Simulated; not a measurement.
# AgLi2Pb, PBE with spin-orbit coupling: a self-consistent calculation at fixed positions

Program: an electronic-structure code (development build), plane waves with its own PAW datasets. The cell is strained, with displaced atoms. It was generated, and needn't be a real material.

## Input

Lengths are in Å, energies in eV and positions fractional. Keys for the starting density, mixing and convergence are left out.

```yaml
crystal:
  lattice:
    - [0.005924, 3.283165, 3.352132]
    - [3.265226, 0.00773, 3.350326]
    - [3.2511, 3.267233, 0.021856]
  atoms:
    - { symbol: Ag, position: [0.713921, 0.837234, 0.775744] }
    - { symbol: Li, position: [0.306534, 0.270961, 0.213987] }
    - { symbol: Pb, position: [0.903046, 0.100574, 0.989717] }
    - { symbol: Li, position: [0.475832, 0.546799, 0.521779] }
kpoints:
  mp_grid: { grid: [5, 5, 5], shift: [0.5, 0.0, 0.0] }
magnetization:
  noncollinear: true
  spin_orbit: true
scf:
  occupations: { method: fermi_dirac }
hamiltonian:
  pseudopotentials: { kind: paw_fr }
  xc: pbe
basis:
  ecutwfc: 420
```

## Result

- Free energy: -19947.6256 eV per cell, -4986.9064 eV per atom (its zero depends on the PAW datasets)
- Energy extrapolated to zero smearing: -19947.6116 eV per cell
- Valence electrons: 39
- k-points at the start of the run: 63
- Spin: spinor wavefunctions, with every site's spin moment under 0.01 μB

Electrons near each atom are the smooth valence density's integral over a sphere (radii in Å: Ag 1.40, Li 1.40, Pb 1.40). The spheres may overlap, only waves up to 11 Å⁻¹ are summed, and the values aren't ionic charges.

| Atom | Electrons |
|---|---|
| Ag 1 | 18.18 |
| Li 2 | 2.97 |
| Pb 3 | 12.28 |
| Li 4 | 2.69 |

Long-wave Fourier components of the smooth valence density, as the integral over the cell of the density times exp(-iG·r), in electrons:

| h k l | d, Å | Re | Im |
|---|---|---|---|
| 1 1 1 | 3.810 | 1.03 | -9.93 |
| 1 0 0 | 3.801 | 1.50 | 17.2 |
| 0 1 0 | 3.799 | 12.8 | 5.46 |
| 0 0 1 | 3.777 | 9.98 | 13.2 |
| 1 1 0 | 3.340 | -4.32 | 4.76 |
| 1 0 1 | 3.271 | -6.95 | 4.52 |
| 0 1 1 | 3.255 | -3.42 | 3.32 |
| 2 1 1 | 2.345 | 16.9 | -0.41 |
| 1 2 1 | 2.338 | 12.5 | -13.1 |
| 0 1 -1 | 2.329 | 16.5 | -8.06 |
| 1 0 -1 | 2.324 | 16.7 | 6.17 |
| 1 -1 0 | 2.310 | 11.8 | 12.3 |
| 1 1 2 | 2.304 | 16.2 | -6.10 |
| 2 2 1 | 2.012 | 7.93 | 5.43 |

This state isn't known to be the ground state.
